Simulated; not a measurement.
# Cu4Y2, PBE: a self-consistent calculation at fixed positions

Program: an electronic-structure code (development build), plane waves with its own PAW datasets. The cell is a slab in vacuum. It was generated, and needn't be a real material.

## Input

Lengths are in Å, energies in eV and positions fractional. Keys for the starting density, mixing and convergence are left out.

```yaml
crystal:
  lattice:
    - [5.346316, 0.0, 0.0]
    - [-1.103807, 5.210143, 0.0]
    - [0.0, 0.0, 15.525638]
  atoms:
    - { symbol: Cu, position: [0.977511, 0.075363, 0.114363] }
    - { symbol: Cu, position: [0.433626, 0.473833, 0.104328] }
    - { symbol: Cu, position: [0.152296, 0.727061, 0.0517] }
    - { symbol: Cu, position: [0.715606, 0.368097, 0.037693] }
    - { symbol: "Y", position: [0.920351, 0.573729, 0.209527] }
    - { symbol: "Y", position: [0.50647, 0.012572, 0.184968] }
kpoints:
  mp_grid: { grid: [4, 4, 1], shift: [0.0, 0.0, 0.0] }
magnetization:
  spin_polarized: false
scf:
  occupations: { method: fermi_dirac }
  lower_state_search: "off"
hamiltonian:
  pseudopotentials: { kind: paw }
  xc: pbe
basis:
  ecutwfc: 420
```

## Result

- Free energy: -34193.5054 eV per cell, -5698.9176 eV per atom (its zero depends on the PAW datasets)
- Energy extrapolated to zero smearing: -34193.4141 eV per cell
- Valence electrons: 98
- k-points at the start of the run: 10
- Spin: not polarised

Electrons near each atom are the smooth valence density's integral over a sphere (radii in Å: Cu 1.40, Y 1.40). The spheres may overlap, only waves up to 11 Å⁻¹ are summed, and the values aren't ionic charges.

| Atom | Electrons |
|---|---|
| Cu 1 | 18.41 |
| Cu 2 | 18.81 |
| Cu 3 | 18.36 |
| Cu 4 | 18.65 |
| Y 5 | 8.81 |
| Y 6 | 8.83 |

Long-wave Fourier components of the smooth valence density, as its integral over the cell times exp(-iG·r), in electrons:

| h k l | d, Å | Re | Im |
|---|---|---|---|
| 0 0 1 | 15.526 | 72.0 | -54.2 |
| 0 0 2 | 7.763 | 22.9 | -66.6 |
| 1 0 0 | 5.230 | 6.50 | 2.40 |
| 0 1 0 | 5.210 | -14.9 | -3.38 |
| 0 0 3 | 5.175 | -7.08 | -47.2 |
| 1 0 1 | 4.957 | 5.51 | -2.90 |
| 1 0 -1 | 4.957 | 3.94 | 3.78 |
| 0 1 1 | 4.939 | -15.7 | -0.25 |
| 0 1 -1 | 4.939 | -12.5 | -6.97 |
| 1 0 2 | 4.338 | -0.87 | -4.65 |
| 1 0 -2 | 4.338 | 5.03 | 2.63 |
| 0 1 2 | 4.326 | -17.8 | 3.81 |
| 0 1 -2 | 4.326 | -8.78 | -7.59 |
| 1 -1 0 | 4.146 | -5.48 | -13.1 |

This state isn't known to be the ground state.
